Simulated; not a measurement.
# GaTiCo2, HSE06: a self-consistent calculation at fixed positions

Program: an electronic-structure code (development build), plane waves with its own PAW datasets. The cell is a known structure type with other elements put in, at an estimated volume. It was generated, and needn't be a real material.

## Input

Lengths are in Å, energies in eV and positions fractional. Keys for the starting density, mixing and convergence are left out.

```yaml
crystal:
  lattice:
    - [0.0, 2.876462, 2.876462]
    - [2.876462, 0.0, 2.876462]
    - [2.876462, 2.876462, 0.0]
  atoms:
    - { symbol: Ga, position: [0.0, 0.0, 0.0] }
    - { symbol: Ti, position: [0.5, 0.5, 0.5] }
    - { symbol: Co, position: [0.25, 0.25, 0.25] }
    - { symbol: Co, position: [0.75, 0.75, 0.75] }
kpoints:
  mp_grid: { grid: [3, 3, 3], shift: [0, 0, 0] }
magnetization:
  spin_polarized: false
scf:
  occupations: { method: fermi_dirac }
hamiltonian:
  pseudopotentials: { kind: paw }
  xc: hse06
basis:
  ecutwfc: 420
```

## Result

The hybrid ran on the mesh above. Its free energy and density were then corrected to a 5×5×5 mesh, by adding the change that a PBE run showed between the two meshes.

- Free energy: -16531.7550 eV per cell, -4132.9387 eV per atom (its zero depends on the PAW datasets)
- Valence electrons: 59
- k-points at the start of the run: 4
- Spin: not polarised

Electrons near each atom are the smooth valence density's integral over a sphere (radii in Å: Ga 1.40, Ti 1.40, Co 1.39). The spheres may overlap, only waves up to 11 Å⁻¹ are summed, and the values aren't ionic charges.

| Atom | Electrons |
|---|---|
| Ga 1 | 12.53 |
| Ti 2 | 11.13 |
| Co 3 | 17.06 |
| Co 4 | 17.06 |

Long-wave Fourier components of the smooth valence density, as its integral over the cell times exp(-iG·r), in electrons:

| h k l | d, Å | Re | Im |
|---|---|---|---|
| 0 0 1 | 3.321 | 1.78 | 0.00 |
| 0 1 0 | 3.321 | 1.78 | 0.00 |
| 1 0 0 | 3.321 | 1.78 | 0.00 |
| 1 1 1 | 3.321 | 1.78 | 0.00 |
| 0 1 1 | 2.877 | -8.93 | 0.00 |
| 1 0 1 | 2.877 | -8.93 | 0.00 |
| 1 1 0 | 2.877 | -8.93 | 0.00 |
| 0 1 -1 | 2.034 | 31.2 | 0.00 |
| 1 0 -1 | 2.034 | 31.2 | 0.00 |
| 1 1 2 | 2.034 | 31.2 | 0.00 |
| 1 -1 0 | 2.034 | 31.2 | 0.00 |
| 1 2 1 | 2.034 | 31.2 | 0.00 |
| 2 1 1 | 2.034 | 31.2 | 0.00 |
| 1 1 -1 | 1.735 | 2.31 | 0.00 |

This state isn't known to be the ground state.
